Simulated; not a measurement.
# C8Sc6Rh2, PBE: a self-consistent calculation at fixed positions

Program: an electronic-structure code (development build), plane waves with its own PAW datasets. The cell matches entry 1536110 of the Crystallography Open Database, at 0.990 times its volume per atom.

## Input

Lengths are in Å, energies in eV and positions fractional. Keys for the starting density, mixing and convergence are left out.

```yaml
crystal:
  lattice:
    - [5.582977, 0.0, 0.0]
    - [2.791489, -6.108624, 0.0]
    - [1.546372, 0.0, -5.364546]
  atoms:
    - { symbol: C, position: [0.2888, 0.2596, 0.9222] }
    - { symbol: C, position: [0.4516, 0.2596, 0.0778] }
    - { symbol: C, position: [0.7112, 0.7404, 0.0778] }
    - { symbol: C, position: [0.5484, 0.7404, 0.9222] }
    - { symbol: Sc, position: [0.3101, 0.3798, 0.5] }
    - { symbol: Sc, position: [0.6899, 0.6202, 0.5] }
    - { symbol: Sc, position: [0.7575, 0.0, 0.7575] }
    - { symbol: Sc, position: [0.2425, 0.0, 0.2425] }
    - { symbol: C, position: [0.0494, 0.742, 0.4205] }
    - { symbol: C, position: [0.2086, 0.742, 0.5795] }
    - { symbol: C, position: [0.9506, 0.258, 0.5795] }
    - { symbol: C, position: [0.7914, 0.258, 0.4205] }
    - { symbol: Rh, position: [0.26674, 0.0, 0.73315] }
    - { symbol: Rh, position: [0.73326, 0.0, 0.26685] }
    - { symbol: Sc, position: [0.18895, 0.6221, 0.0] }
    - { symbol: Sc, position: [0.81105, 0.3779, 0.0] }
kpoints:
  mp_grid: { grid: [4, 3, 4], shift: [0.0, 0.0, 0.5] }
magnetization:
  spin_polarized: false
scf:
  occupations: { method: fermi_dirac }
  lower_state_search: "off"
hamiltonian:
  pseudopotentials: { kind: paw }
  xc: pbe
basis:
  ecutwfc: 420
```

## Result

- Free energy: -27636.2813 eV per cell, -1727.2676 eV per atom (its zero depends on the PAW datasets)
- Energy extrapolated to zero smearing: -27636.2086 eV per cell
- Valence electrons: 132
- k-points at the start of the run: 24
- Spin: not polarised

Electrons near each atom are the smooth valence density's integral over a sphere (radii in Å: C 1.06, Sc 1.40, Rh 1.40). The spheres may overlap, only waves up to 11 Å⁻¹ are summed, and the values aren't ionic charges.

| Atom | Electrons |
|---|---|
| C 1 | 4.16 |
| C 2 | 4.16 |
| C 3 | 4.16 |
| C 4 | 4.16 |
| Sc 5 | 9.89 |
| Sc 6 | 9.89 |
| Sc 7 | 9.96 |
| Sc 8 | 9.96 |
| C 9 | 4.16 |
| C 10 | 4.16 |
| C 11 | 4.16 |
| C 12 | 4.16 |
| Rh 13 | 16.62 |
| Rh 14 | 16.62 |
| Sc 15 | 9.88 |
| Sc 16 | 9.88 |

Long-wave Fourier components of the smooth valence density, as its integral over the cell times exp(-iG·r), in electrons:

| h k l | d, Å | Re | Im |
|---|---|---|---|
| 0 1 0 | 6.109 | 20.2 | 0.00 |
| 0 0 1 | 5.364 | -2.15 | 0.00 |
| 1 0 0 | 4.912 | -1.95 | 0.00 |
| 1 1 0 | 4.912 | -1.96 | 0.00 |
| 1 1 1 | 4.191 | 13.6 | 0.00 |
| 1 0 1 | 4.191 | 13.6 | 0.00 |
| 0 1 1 | 4.031 | -1.99 | 0.00 |
| 0 1 -1 | 4.031 | -1.99 | 0.00 |
| 1 2 0 | 3.244 | -1.82 | 0.00 |
| 1 -1 0 | 3.244 | -1.82 | 0.00 |
| 1 0 -1 | 3.237 | -12.5 | 0.00 |
| 1 1 -1 | 3.237 | -12.5 | 0.00 |
| 0 2 0 | 3.054 | 16.9 | 0.00 |
| 1 2 1 | 3.008 | -6.65 | 0.00 |

This state isn't known to be the ground state.
